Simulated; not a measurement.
# Ba4Bi4Zn2Co, PBE: a self-consistent calculation at fixed positions

Program: an electronic-structure code (development build), plane waves with its own PAW datasets. The cell is a crystal's, with a point defect. It was generated, and needn't be a real material.

## Input

Lengths are in Å, energies in eV and positions fractional. Keys for the starting density, mixing and convergence are left out.

```yaml
crystal:
  lattice:
    - [0.080069, -0.096821, 6.93313]
    - [7.246756, -3.97241, 3.597179]
    - [7.084968, 3.811609, -3.435381]
  atoms:
    - { symbol: Ba, position: [0.286962, 0.072981, 0.644564] }
    - { symbol: Ba, position: [0.735979, 0.910326, 0.365668] }
    - { symbol: Ba, position: [0.218603, 0.641313, 0.07762] }
    - { symbol: Ba, position: [0.770509, 0.330872, 0.924704] }
    - { symbol: Bi, position: [0.321129, 0.804206, 0.416383] }
    - { symbol: Bi, position: [0.697046, 0.174989, 0.584642] }
    - { symbol: Bi, position: [0.205809, 0.40131, 0.849414] }
    - { symbol: Bi, position: [0.770061, 0.609818, 0.162393] }
    - { symbol: Zn, position: [0.243195, 0.499344, 0.523114] }
    - { symbol: Zn, position: [0.751877, 0.496982, 0.494177] }
    - { symbol: Co, position: [0.75317, 0.276984, 0.26066] }
kpoints:
  mp_grid: { grid: [4, 3, 3], shift: [0.0, 0.5, 0.5] }
magnetization:
  spin_polarized: false
scf:
  occupations: { method: fermi_dirac }
  lower_state_search: "off"
hamiltonian:
  pseudopotentials: { kind: paw }
  xc: pbe
basis:
  ecutwfc: 420
```

## Result

- Free energy: -85153.1770 eV per cell, -7741.1979 eV per atom (its zero depends on the PAW datasets)
- Energy extrapolated to zero smearing: -85153.0280 eV per cell
- Valence electrons: 141
- k-points at the start of the run: 19
- Spin: not polarised

Electrons near each atom are the smooth valence density's integral over a sphere (radii in Å: Ba 1.40, Bi 1.40, Zn 1.40, Co 1.39). The spheres may overlap, only waves up to 11 Å⁻¹ are summed, and the values aren't ionic charges.

| Atom | Electrons |
|---|---|
| Ba 1 | 7.38 |
| Ba 2 | 7.38 |
| Ba 3 | 7.40 |
| Ba 4 | 7.41 |
| Bi 5 | 12.94 |
| Bi 6 | 12.92 |
| Bi 7 | 12.92 |
| Bi 8 | 12.92 |
| Zn 9 | 11.12 |
| Zn 10 | 11.16 |
| Co 11 | 16.31 |

Long-wave Fourier components of the smooth valence density, as its integral over the cell times exp(-iG·r), in electrons:

| h k l | d, Å | Re | Im |
|---|---|---|---|
| 0 1 1 | 7.163 | 6.80 | 2.62 |
| 0 1 0 | 6.832 | -30.5 | -14.7 |
| 0 0 1 | 6.712 | -27.3 | -15.0 |
| 1 1 0 | 6.294 | 15.2 | -2.14 |
| 1 0 -1 | 6.184 | -16.8 | -3.27 |
| 1 1 -1 | 5.215 | 2.93 | 16.1 |
| 1 0 0 | 5.080 | -3.32 | 16.3 |
| 1 2 0 | 4.281 | 15.6 | -14.7 |
| 1 0 -2 | 4.155 | -15.2 | -15.6 |
| 1 1 1 | 4.148 | -24.5 | -13.5 |
| 1 -1 -1 | 4.139 | 23.4 | -11.7 |
| 0 2 1 | 4.095 | -11.9 | 16.8 |
| 0 1 2 | 4.018 | -12.0 | 13.2 |
| 1 2 1 | 3.974 | -10.5 | 2.94 |

This state isn't known to be the ground state.
